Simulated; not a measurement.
# Pb2Tl4Zr2S8, PBE: a self-consistent calculation at fixed positions

Program: an electronic-structure code (development build), plane waves with its own PAW datasets. The cell is strained, with displaced atoms. It was generated, and needn't be a real material.

## Input

Lengths are in Å, energies in eV and positions fractional. Keys for the starting density, mixing and convergence are left out.

```yaml
crystal:
  lattice:
    - [0.08424, 8.206832, -0.087635]
    - [7.771541, -4.024165, -0.03469]
    - [2.29781, 0.090716, -6.447223]
  atoms:
    - { symbol: Pb, position: [0.632581, 0.02746, 0.759285] }
    - { symbol: Pb, position: [0.378145, 0.002224, 0.2373] }
    - { symbol: Tl, position: [0.586144, 0.429758, 0.782747] }
    - { symbol: Tl, position: [0.097386, 0.507477, 0.743078] }
    - { symbol: Tl, position: [0.383276, 0.486078, 0.244311] }
    - { symbol: Tl, position: [0.849004, 0.495438, 0.253023] }
    - { symbol: Zr, position: [0.117227, 0.017005, 0.716109] }
    - { symbol: Zr, position: [0.863254, 0.999766, 0.260188] }
    - { symbol: S, position: [0.235628, 0.189612, 0.005576] }
    - { symbol: S, position: [0.016, 0.820569, 0.472106] }
    - { symbol: S, position: [0.803023, 0.8152, 0.012911] }
    - { symbol: S, position: [0.017238, 0.21396, 0.503766] }
    - { symbol: S, position: [0.462856, 0.210019, 0.533446] }
    - { symbol: S, position: [0.238092, 0.805347, 0.978588] }
    - { symbol: S, position: [0.563028, 0.806683, 0.460425] }
    - { symbol: S, position: [0.763282, 0.203504, 0.040844] }
kpoints:
  mp_grid: { grid: [3, 3, 3], shift: [0.0, 0.0, 0.0] }
magnetization:
  spin_polarized: false
scf:
  occupations: { method: fermi_dirac }
  lower_state_search: "off"
hamiltonian:
  pseudopotentials: { kind: paw }
  xc: pbe
total_charge: 1
basis:
  ecutwfc: 420
```

## Result

- Free energy: -85193.9073 eV per cell, -5324.6192 eV per atom (its zero depends on the PAW datasets)
- Energy extrapolated to zero smearing: -85193.8211 eV per cell
- Valence electrons: 151
- k-points at the start of the run: 14
- Spin: not polarised

Electrons near each atom are the smooth valence density's integral over a sphere (radii in Å: Pb 1.40, Tl 1.40, Zr 1.40, S 1.32). The spheres may overlap, only waves up to 11 Å⁻¹ are summed, and the values aren't ionic charges.

| Atom | Electrons |
|---|---|
| Pb 1 | 11.86 |
| Pb 2 | 11.93 |
| Tl 3 | 11.19 |
| Tl 4 | 11.12 |
| Tl 5 | 11.14 |
| Tl 6 | 11.14 |
| Zr 7 | 9.90 |
| Zr 8 | 10.04 |
| S 9 | 5.30 |
| S 10 | 5.31 |
| S 11 | 5.27 |
| S 12 | 5.38 |
| S 13 | 5.32 |
| S 14 | 5.21 |
| S 15 | 5.31 |
| S 16 | 5.37 |

Long-wave Fourier components of the smooth valence density, as its integral over the cell times exp(-iG·r), in electrons:

| h k l | d, Å | Re | Im |
|---|---|---|---|
| 0 1 0 | 7.333 | 14.4 | -9.58 |
| 1 0 0 | 7.197 | -1.50 | 1.86 |
| 1 -1 0 | 7.124 | -0.19 | -6.23 |
| 0 0 1 | 6.423 | 1.02 | -2.60 |
| 0 1 1 | 5.956 | 5.00 | -0.42 |
| 1 0 1 | 5.313 | -1.39 | 3.35 |
| 1 -1 -1 | 5.170 | -4.02 | 2.56 |
| 1 -1 1 | 4.451 | -2.98 | -6.70 |
| 1 0 -1 | 4.399 | -4.61 | -0.33 |
| 1 1 0 | 4.222 | 0.21 | 6.17 |
| 1 -2 0 | 4.178 | 1.71 | 5.24 |
| 0 1 -1 | 4.171 | -7.49 | -0.20 |
| 1 1 1 | 4.168 | -5.47 | 3.61 |
| 2 -1 0 | 4.102 | -4.82 | -0.11 |

This state isn't known to be the ground state.
